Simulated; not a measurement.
# FeSi7C8, PBE +U: a self-consistent calculation at fixed positions

Program: an electronic-structure code (development build), plane waves with its own PAW datasets. The cell is a crystal's, with a point defect. It was generated, and needn't be a real material.

## Input

Lengths are in Å, energies in eV and positions fractional. Keys for the starting density, mixing and convergence are left out.

```yaml
crystal:
  lattice:
    - [0.0, 4.34458239, 4.34458239]
    - [4.34458239, 0.0, 4.34458239]
    - [4.34458239, 4.34458239, 0.0]
  atoms:
    - { symbol: Fe, position: [0.0, 0.0, 0.0], spin: 5.0 }
    - { symbol: Si, position: [0.0, 0.0, 0.5] }
    - { symbol: Si, position: [0.0, 0.5, 0.0] }
    - { symbol: Si, position: [0.0, 0.5, 0.5] }
    - { symbol: Si, position: [0.5, 0.0, 0.0] }
    - { symbol: Si, position: [0.5, 0.0, 0.5] }
    - { symbol: Si, position: [0.5, 0.5, 0.0] }
    - { symbol: Si, position: [0.5, 0.5, 0.5] }
    - { symbol: C, position: [0.125, 0.125, 0.125] }
    - { symbol: C, position: [0.125, 0.125, 0.625] }
    - { symbol: C, position: [0.125, 0.625, 0.125] }
    - { symbol: C, position: [0.125, 0.625, 0.625] }
    - { symbol: C, position: [0.625, 0.125, 0.125] }
    - { symbol: C, position: [0.625, 0.125, 0.625] }
    - { symbol: C, position: [0.625, 0.625, 0.125] }
    - { symbol: C, position: [0.625, 0.625, 0.625] }
kpoints:
  mp_grid: { grid: [4, 4, 4], shift: [0.0, 0.0, 0.0] }
magnetization:
  spin_polarized: true
scf:
  occupations: { method: gaussian, width: 0.0445 }
hamiltonian:
  pseudopotentials: { kind: paw }
  xc: pbe
  hubbard:
    projectors: all-electron-ortho-atomic
    sites: [{ species: Fe, l: d, u_eff: 2.25 }]
basis:
  ecutwfc: 420
total_charge: -1
```

## Result

- Free energy: -10925.3711 eV per cell, -682.8357 eV per atom (its zero depends on the PAW datasets)
- Energy extrapolated to zero smearing: -10925.3698 eV per cell
- Valence electrons: 77
- k-points at the start of the run: 36 (the crystal's symmetry wasn't imposed)
- Spin: collinear
- Total spin moment of the cell: about 0.9 μB

Electrons near each atom are the smooth valence density's integral over a sphere (radii in Å: Fe 1.40, Si 1.40, C 1.06). The spheres may overlap, only waves up to 11 Å⁻¹ are summed, and the values aren't ionic charges. The spin moments are the program's own, from other spheres that don't overlap.

| Atom | Electrons | Spin moment, μB |
|---|---|---|
| Fe 1 | 16.90 | 0.78 |
| Si 2 | 4.62 | 0.00 |
| Si 3 | 4.62 | 0.00 |
| Si 4 | 4.62 | 0.00 |
| Si 5 | 4.62 | 0.00 |
| Si 6 | 4.62 | 0.00 |
| Si 7 | 4.62 | 0.00 |
| Si 8 | 4.62 | 0.00 |
| C 9 | 4.25 | -0.05 |
| C 10 | 4.25 | -0.05 |
| C 11 | 4.25 | -0.05 |
| C 12 | 4.30 | 0.00 |
| C 13 | 4.25 | -0.05 |
| C 14 | 4.30 | 0.00 |
| C 15 | 4.30 | 0.00 |
| C 16 | 4.30 | 0.00 |

Eigenvalues of the Hubbard occupation matrices (spin up; spin down):

- Fe 1 3d: 0.65 0.65 0.65 0.95 0.95; 0.34 0.34 0.34 0.95 0.95

Long-wave Fourier components of the smooth valence density, as its integral over the cell times exp(-iG·r), in electrons:

| h k l | d, Å | Re | Im |
|---|---|---|---|
| 0 0 1 | 5.017 | 11.6 | -0.04 |
| 0 1 0 | 5.017 | 11.6 | -0.04 |
| 1 0 0 | 5.017 | 11.6 | -0.04 |
| 1 1 1 | 5.017 | 11.6 | 0.04 |
| 0 1 1 | 4.345 | 11.3 | 0.00 |
| 1 0 1 | 4.345 | 11.3 | 0.00 |
| 1 1 0 | 4.345 | 11.3 | 0.00 |
| 0 1 -1 | 3.072 | 10.5 | 0.00 |
| 1 0 -1 | 3.072 | 10.5 | 0.00 |
| 1 1 2 | 3.072 | 10.5 | 0.00 |
| 1 2 1 | 3.072 | 10.5 | 0.00 |
| 1 -1 0 | 3.072 | 10.5 | 0.00 |
| 2 1 1 | 3.072 | 10.5 | 0.00 |
| 0 1 2 | 2.620 | 9.90 | 0.05 |

This state isn't known to be the ground state.
